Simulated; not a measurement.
# Mo2Sb4, r2SCAN: a self-consistent calculation at fixed positions

Program: an electronic-structure code (development build), plane waves with its own PAW datasets. The cell is a known structure type with other elements put in, then strained and with its atoms displaced. It was generated, and needn't be a real material.

## Input

Lengths are in Å, energies in eV and positions fractional. Keys for the starting density, mixing and convergence are left out.

```yaml
crystal:
  lattice:
    - [0.004548, 3.466204, -0.071955]
    - [5.02213, -1.726855, 0.007975]
    - [-0.788018, 1.878755, -7.439732]
  atoms:
    - { symbol: Mo, position: [0.845512, 0.380396, 0.685621] }
    - { symbol: Mo, position: [0.072777, 0.579362, 0.288609] }
    - { symbol: Sb, position: [0.200451, 0.251638, 0.024551] }
    - { symbol: Sb, position: [0.726245, 0.681044, 0.027593] }
    - { symbol: Sb, position: [0.497503, 0.7211, 0.602357] }
    - { symbol: Sb, position: [0.433554, 0.295651, 0.389386] }
kpoints:
  mp_grid: { grid: [6, 4, 3], shift: [0.5, 0.5, 0.5] }
magnetization:
  spin_polarized: false
scf:
  occupations: { method: fermi_dirac, width: 0.1103 }
  lower_state_search: "off"
hamiltonian:
  pseudopotentials: { kind: paw }
  xc: r2scan
basis:
  ecutwfc: 500
```

## Result

- Free energy: -35924.8333 eV per cell, -5987.4722 eV per atom (its zero depends on the PAW datasets)
- Energy extrapolated to zero smearing: -35924.7758 eV per cell
- Valence electrons: 88
- k-points at the start of the run: 36
- Spin: not polarised

Electrons near each atom are the smooth valence density's integral over a sphere (radii in Å: Mo 1.40, Sb 1.40). The spheres may overlap, only waves up to 11 Å⁻¹ are summed, and the values aren't ionic charges.

| Atom | Electrons |
|---|---|
| Mo 1 | 12.79 |
| Mo 2 | 13.32 |
| Sb 3 | 13.46 |
| Sb 4 | 13.48 |
| Sb 5 | 13.51 |
| Sb 6 | 13.77 |

Long-wave Fourier components of the smooth valence density, as its integral over the cell times exp(-iG·r), in electrons:

| h k l | d, Å | Re | Im |
|---|---|---|---|
| 0 0 1 | 7.403 | -2.54 | -5.60 |
| 0 1 0 | 4.999 | -28.7 | -3.06 |
| 0 1 -1 | 4.351 | 6.80 | -3.59 |
| 0 1 1 | 3.962 | 1.90 | 3.36 |
| 0 0 2 | 3.702 | 9.49 | -8.83 |
| 1 -1 1 | 3.239 | 8.24 | -5.97 |
| 1 0 1 | 3.206 | -0.01 | -1.75 |
| 1 0 0 | 3.199 | -4.16 | -0.45 |
| 1 -1 0 | 3.143 | 8.99 | 0.31 |
| 0 1 -2 | 3.130 | -5.86 | -1.01 |
| 0 1 2 | 2.841 | 16.1 | 1.61 |
| 1 -1 2 | 2.818 | 41.2 | 3.47 |
| 1 0 2 | 2.739 | -1.72 | -1.46 |
| 1 0 -1 | 2.725 | 20.5 | 4.14 |

This state isn't known to be the ground state.
